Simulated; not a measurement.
# Te6Cr2Ge2, a composed functional: a self-consistent calculation at fixed positions

Program: an electronic-structure code (development build), plane waves with its own PAW datasets. The cell matches entry 1543733 of the Crystallography Open Database, at 1.038 times its volume per atom.

## Input

Lengths are in Å, energies in eV and positions fractional. Keys for the starting density, mixing and convergence are left out.

```yaml
crystal:
  lattice:
    - [6.893104, 0.0, 0.0]
    - [-3.446552, 5.969606, 0.0]
    - [-3.446552, 1.989869, 6.898804]
  atoms:
    - { symbol: Te, position: [0.9112, 0.7188, 0.7446] }
    - { symbol: Te, position: [0.2812, 0.4478, 0.7446] }
    - { symbol: Te, position: [0.5522, 0.0888, 0.7446] }
    - { symbol: Te, position: [0.0888, 0.2812, 0.2554] }
    - { symbol: Te, position: [0.7188, 0.5522, 0.2554] }
    - { symbol: Te, position: [0.4478, 0.9112, 0.2554] }
    - { symbol: Cr, position: [0.3302, 0.6698, 0.9906] }
    - { symbol: Cr, position: [0.6698, 0.3302, 0.0094] }
    - { symbol: Ge, position: [0.059, 0.941, 0.177] }
    - { symbol: Ge, position: [0.941, 0.059, 0.823] }
kpoints:
  mp_grid: { grid: [3, 3, 3], shift: [0.0, 0.0, 0.0] }
magnetization:
  spin_polarized: false
scf:
  occupations: { method: fermi_dirac, width: 0.0146 }
  lower_state_search: "off"
hamiltonian:
  pseudopotentials: { kind: paw }
  xc: { exchange: { pbe: 0.89, slater: 0.11 }, correlation: vwn5 }
basis:
  ecutwfc: 420
```

## Result

- Free energy: -57523.7844 eV per cell, -5752.3784 eV per atom (its zero depends on the PAW datasets)
- Energy extrapolated to zero smearing: -57523.7794 eV per cell
- Valence electrons: 152
- k-points at the start of the run: 6
- Spin: not polarised

Electrons near each atom are the smooth valence density's integral over a sphere (radii in Å: Te 1.40, Cr 1.40, Ge 1.40). The spheres may overlap, only waves up to 11 Å⁻¹ are summed, and the values aren't ionic charges.

| Atom | Electrons |
|---|---|
| Te 1 | 14.16 |
| Te 2 | 14.16 |
| Te 3 | 14.16 |
| Te 4 | 14.16 |
| Te 5 | 14.16 |
| Te 6 | 14.16 |
| Cr 7 | 13.06 |
| Cr 8 | 13.06 |
| Ge 9 | 13.11 |
| Ge 10 | 13.11 |

Long-wave Fourier components of the smooth valence density, as its integral over the cell times exp(-iG·r), in electrons:

| h k l | d, Å | Re | Im |
|---|---|---|---|
| 0 0 1 | 6.899 | 34.0 | 0.00 |
| 1 0 0 | 5.736 | 3.19 | 0.00 |
| 0 1 0 | 5.736 | 3.19 | 0.00 |
| 1 -1 -1 | 5.736 | 3.19 | 0.00 |
| 0 1 1 | 5.171 | 1.86 | 0.00 |
| 1 0 -1 | 5.171 | 1.86 | 0.00 |
| 1 -1 0 | 5.171 | 1.86 | 0.00 |
| 0 1 -1 | 3.910 | -4.14 | 0.00 |
| 1 0 1 | 3.910 | -4.14 | 0.00 |
| 1 -1 -2 | 3.910 | -4.14 | 0.00 |
| 0 0 2 | 3.449 | -55.0 | 0.00 |
| 1 1 0 | 3.447 | 10.7 | 0.00 |
| 1 -2 -1 | 3.447 | 10.7 | 0.00 |
| 2 -1 -1 | 3.447 | 10.7 | 0.00 |

This state isn't known to be the ground state.
